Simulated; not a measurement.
# SnSb, LDA: a self-consistent calculation at fixed positions

Program: an electronic-structure code (development build), plane waves with its own PAW datasets. The cell is a known structure type with other elements put in, then strained and with its atoms displaced. It was generated, and needn't be a real material.

## Input

Lengths are in Å, energies in eV and positions fractional. Keys for the starting density, mixing and convergence are left out.

```yaml
crystal:
  lattice:
    - [-0.100692, 3.004473, 3.041745]
    - [2.96779, -0.027551, 2.968604]
    - [2.972133, 2.935675, -0.031895]
  atoms:
    - { symbol: Sn, position: [0.004563, 0.006933, 0.001199] }
    - { symbol: Sb, position: [0.507821, 0.513271, 0.492143] }
kpoints:
  mp_grid: { grid: [5, 5, 5], shift: [0.0, 0.5, 0.0] }
magnetization:
  spin_polarized: false
scf:
  occupations: { method: fermi_dirac }
  lower_state_search: "off"
hamiltonian:
  pseudopotentials: { kind: paw }
  xc: lda
basis:
  ecutwfc: 420
```

## Result

- Free energy: -12215.4285 eV per cell, -6107.7143 eV per atom (its zero depends on the PAW datasets)
- Energy extrapolated to zero smearing: -12215.4124 eV per cell
- Valence electrons: 29
- k-points at the start of the run: 63
- Spin: not polarised

Electrons near each atom are the smooth valence density's integral over a sphere (radii in Å: Sn 1.40, Sb 1.40). The spheres may overlap, only waves up to 11 Å⁻¹ are summed, and the values aren't ionic charges.

| Atom | Electrons |
|---|---|
| Sn 1 | 12.24 |
| Sb 2 | 13.15 |

Long-wave Fourier components of the smooth valence density, as its integral over the cell times exp(-iG·r), in electrons:

| h k l | d, Å | Re | Im |
|---|---|---|---|
| 1 0 0 | 3.567 | -0.81 | 0.23 |
| 0 0 1 | 3.459 | -0.79 | -0.56 |
| 0 1 0 | 3.454 | -0.77 | 0.43 |
| 1 1 1 | 3.412 | -0.79 | 0.10 |
| 1 1 0 | 3.020 | 17.0 | -1.77 |
| 0 1 1 | 3.018 | 17.1 | -0.72 |
| 1 0 1 | 2.982 | 16.9 | -0.29 |
| 1 0 -1 | 2.172 | 12.2 | -0.75 |
| 1 -1 0 | 2.156 | 12.1 | 0.30 |
| 2 1 1 | 2.136 | 11.9 | -1.44 |
| 0 1 -1 | 2.108 | 11.7 | -1.02 |
| 1 2 1 | 2.099 | 11.6 | -1.71 |
| 1 1 2 | 2.088 | 11.6 | -0.69 |
| 1 -1 -1 | 1.854 | -0.62 | 0.18 |

This state isn't known to be the ground state.
